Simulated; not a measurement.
# Si6N8, a composed functional: a self-consistent calculation at fixed positions

Program: an electronic-structure code (development build), plane waves with its own PAW datasets. The cell is a known structure type with other elements put in, then strained and with its atoms displaced. It was generated, and needn't be a real material.

## Input

Lengths are in Å, energies in eV and positions fractional. Keys for the starting density, mixing and convergence are left out.

```yaml
crystal:
  lattice:
    - [7.74005, 0.269307, -0.227047]
    - [-3.636798, 6.548429, 0.069754]
    - [-0.086766, -0.019314, 2.919504]
  atoms:
    - { symbol: Si, position: [0.182281, 0.775195, 0.251803] }
    - { symbol: Si, position: [0.411005, 0.172749, 0.744355] }
    - { symbol: Si, position: [0.232638, 0.408158, 0.239436] }
    - { symbol: Si, position: [0.825762, 0.235602, 0.753511] }
    - { symbol: Si, position: [0.590678, 0.818954, 0.251483] }
    - { symbol: Si, position: [0.761884, 0.584426, 0.760141] }
    - { symbol: "N", position: [0.335971, 0.672099, 0.241332] }
    - { symbol: "N", position: [0.668848, 0.329071, 0.755207] }
    - { symbol: "N", position: [0.323337, 0.029467, 0.264459] }
    - { symbol: "N", position: [0.303356, 0.333302, 0.757611] }
    - { symbol: "N", position: [0.959858, 0.293973, 0.265658] }
    - { symbol: "N", position: [0.667312, 0.963683, 0.745886] }
    - { symbol: "N", position: [0.720005, 0.673405, 0.257189] }
    - { symbol: "N", position: [0.04128, 0.708876, 0.757038] }
kpoints:
  mp_grid: { grid: [3, 3, 6], shift: [0.5, 0.5, 0.0] }
magnetization:
  spin_polarized: false
scf:
  occupations: { method: fermi_dirac, width: 0.049 }
  lower_state_search: "off"
hamiltonian:
  pseudopotentials: { kind: paw }
  xc: { exchange: r2scan, correlation: pbe }
basis:
  ecutwfc: 500
```

## Result

- Free energy: -6931.0955 eV per cell, -495.0782 eV per atom (its zero depends on the PAW datasets)
- Energy extrapolated to zero smearing: -6931.0955 eV per cell
- Valence electrons: 64
- k-points at the start of the run: 28
- Spin: not polarised

Electrons near each atom are the smooth valence density's integral over a sphere (radii in Å: Si 1.40, N 1.02). The spheres may overlap, only waves up to 11 Å⁻¹ are summed, and the values aren't ionic charges.

| Atom | Electrons |
|---|---|
| Si 1 | 5.78 |
| Si 2 | 5.35 |
| Si 3 | 5.18 |
| Si 4 | 5.67 |
| Si 5 | 5.34 |
| Si 6 | 5.51 |
| N 7 | 5.39 |
| N 8 | 5.44 |
| N 9 | 5.39 |
| N 10 | 5.38 |
| N 11 | 5.30 |
| N 12 | 5.30 |
| N 13 | 5.41 |
| N 14 | 5.25 |

Long-wave Fourier components of the smooth valence density, as its integral over the cell times exp(-iG·r), in electrons:

| h k l | d, Å | Re | Im |
|---|---|---|---|
| 1 0 0 | 6.889 | -4.30 | 0.06 |
| 0 1 0 | 6.671 | -3.86 | 0.34 |
| 1 -1 0 | 6.488 | -4.82 | -0.56 |
| 1 1 0 | 3.974 | -4.66 | -0.15 |
| 2 -1 0 | 3.858 | -5.27 | -0.32 |
| 1 -2 0 | 3.743 | -5.27 | -0.10 |
| 2 0 0 | 3.444 | -11.1 | 0.79 |
| 0 2 0 | 3.335 | -10.6 | 0.75 |
| 2 -2 0 | 3.244 | -9.40 | -0.60 |
| 0 0 1 | 2.916 | -0.23 | 0.01 |
| 1 0 -1 | 2.742 | 5.27 | 0.29 |
| 1 -1 -1 | 2.704 | -5.03 | 0.03 |
| 0 1 -1 | 2.682 | -6.18 | 0.42 |
| 0 1 1 | 2.662 | 4.94 | 0.14 |

This state isn't known to be the ground state.
